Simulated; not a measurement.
# RuNaO2, revPBE with spin-orbit coupling: a self-consistent calculation at fixed positions

Program: an electronic-structure code (development build), plane waves with its own PAW datasets. The cell is strained, with displaced atoms. It was generated, and needn't be a real material.

## Input

Lengths are in Å, energies in eV and positions fractional. Keys for the starting density, mixing and convergence are left out.

```yaml
crystal:
  lattice:
    - [1.527625, 2.667703, -0.013363]
    - [-1.522473, 2.664729, 0.002393]
    - [-0.030415, -1.78901, 5.556027]
  atoms:
    - { symbol: Ru, position: [0.526549, 0.53663, 0.551152], spin: 2, spin_axis: [0.94873, 0.27698, 0.15231] }
    - { symbol: Na, position: [0.950985, 0.917678, 0.971422] }
    - { symbol: O, position: [0.209103, 0.287591, 0.688353] }
    - { symbol: O, position: [0.700149, 0.755649, 0.281073] }
kpoints:
  mp_grid: { grid: [7, 7, 3], shift: [0.5, 0.0, 0.5] }
magnetization:
  noncollinear: true
  spin_orbit: true
scf:
  occupations: { method: gaussian, width: 0.1168 }
hamiltonian:
  pseudopotentials: { kind: paw_fr }
  xc: revpbe
basis:
  ecutwfc: 420
```

## Result

- Free energy: -8508.8840 eV per cell, -2127.2210 eV per atom (its zero depends on the PAW datasets)
- Energy extrapolated to zero smearing: -8508.8732 eV per cell
- Valence electrons: 37
- k-points at the start of the run: 147
- Spin: spinor wavefunctions
- Total spin moment of the cell: about (0.0, 0.4, -0.1) μB

Electrons near each atom are the smooth valence density's integral over a sphere (radii in Å: Ru 1.40, Na 1.40, O 0.95). The spheres may overlap, only waves up to 11 Å⁻¹ are summed, and the values aren't ionic charges. The spin moments are the program's own, under a smooth weight round each atom that overlaps its neighbours', so an atom can show some of a neighbour's spin and they needn't add up to the total.

| Atom | Electrons | Spin moment (x, y, z), μB |
|---|---|---|
| Ru 1 | 15.69 | 0.01, 0.24, -0.08 |
| Na 2 | 8.55 | 0.00, 0.01, 0.00 |
| O 3 | 5.87 | 0.00, 0.09, -0.03 |
| O 4 | 5.55 | 0.00, 0.07, -0.03 |

Long-wave Fourier components of the smooth valence density, as the integral over the cell of the density times exp(-iG·r), in electrons:

| h k l | d, Å | Re | Im |
|---|---|---|---|
| 0 0 1 | 5.552 | -8.11 | 5.28 |
| 0 0 2 | 2.776 | 6.01 | -4.46 |
| 1 1 -1 | 2.634 | -0.13 | 4.60 |
| 0 1 0 | 2.615 | -3.52 | 5.17 |
| 1 0 0 | 2.612 | -2.55 | 3.26 |
| 1 1 0 | 2.536 | 3.99 | 0.20 |
| 1 0 -1 | 2.533 | 6.88 | 0.69 |
| 0 1 -1 | 2.516 | 6.83 | 4.48 |
| 1 1 -2 | 2.250 | 17.2 | 4.11 |
| 0 1 1 | 2.240 | 17.0 | -0.22 |
| 1 0 1 | 2.224 | 17.2 | 1.89 |
| 1 0 -2 | 2.085 | 3.49 | -2.79 |
| 1 1 1 | 2.077 | -0.78 | 8.97 |
| 0 1 -2 | 2.065 | 3.47 | -2.86 |

This state isn't known to be the ground state.
